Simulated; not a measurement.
# Mn2F4, HSE06: a self-consistent calculation at fixed positions

Program: an electronic-structure code (development build), plane waves with its own PAW datasets. The cell is a known structure type with other elements put in, at an estimated volume. It was generated, and needn't be a real material.

## Input

Lengths are in Å, energies in eV and positions fractional. Keys for the starting density, mixing and convergence are left out.

```yaml
crystal:
  lattice:
    - [4.517142, 0.0, 0.0]
    - [0.0, 4.517142, 0.0]
    - [0.0, 0.0, 2.982115]
  atoms:
    - { symbol: Mn, position: [0.0, 0.0, 0.0], spin: 4.5 }
    - { symbol: Mn, position: [0.5, 0.5, 0.5], spin: 4.5 }
    - { symbol: F, position: [0.303, 0.303, 0.0] }
    - { symbol: F, position: [0.197, 0.803, 0.5] }
    - { symbol: F, position: [0.697, 0.697, 0.0] }
    - { symbol: F, position: [0.803, 0.197, 0.5] }
kpoints:
  mp_grid: { grid: [2, 2, 4], shift: [0, 0, 0] }
magnetization:
  spin_polarized: true
scf:
  occupations: { method: fermi_dirac, width: 0.0372 }
  lower_state_search: full
hamiltonian:
  pseudopotentials: { kind: paw }
  xc: hse06
basis:
  ecutwfc: 420
```

## Result

The hybrid ran on the mesh above. Its free energy and density were then corrected to a 4×4×6 mesh, by adding the change that a PBE run showed between the two meshes.

- Free energy: -11032.4940 eV per cell, -1838.7490 eV per atom (its zero depends on the PAW datasets)
- Valence electrons: 58
- Spin: collinear
- Total spin moment of the cell: about 0.0 μB

Electrons near each atom are the smooth valence density's integral over a sphere (radii in Å: Mn 1.40, F 0.96). The spheres may overlap, only waves up to 11 Å⁻¹ are summed, and the values aren't ionic charges. The spin moments are the program's own, from other spheres that don't overlap.

| Atom | Electrons | Spin moment, μB |
|---|---|---|
| Mn 1 | 15.18 | -4.03 |
| Mn 2 | 15.18 | 4.03 |
| F 3 | 6.89 | 0.04 |
| F 4 | 6.89 | -0.04 |
| F 5 | 6.89 | 0.04 |
| F 6 | 6.89 | -0.04 |

Long-wave Fourier components of the smooth valence density, as its integral over the cell times exp(-iG·r), in electrons:

| h k l | d, Å | Re | Im |
|---|---|---|---|
| 1 1 0 | 3.194 | 23.9 | 0.00 |
| 1 -1 0 | 3.194 | 23.9 | 0.00 |
| 0 1 1 | 2.489 | 12.0 | 0.00 |
| 0 1 -1 | 2.489 | 12.0 | 0.00 |
| 1 0 1 | 2.489 | 12.0 | 0.00 |
| 1 0 -1 | 2.489 | 12.0 | 0.00 |
| 0 2 0 | 2.259 | 2.90 | 0.00 |
| 2 0 0 | 2.259 | 2.90 | 0.00 |
| 1 1 1 | 2.180 | -15.8 | 0.00 |
| 1 1 -1 | 2.180 | -15.8 | 0.00 |
| 1 -1 1 | 2.180 | 15.8 | 0.00 |
| 1 -1 -1 | 2.180 | 15.8 | 0.00 |
| 1 2 0 | 2.020 | 9.54 | 0.00 |
| 1 -2 0 | 2.020 | -9.54 | 0.00 |

This state isn't known to be the ground state.
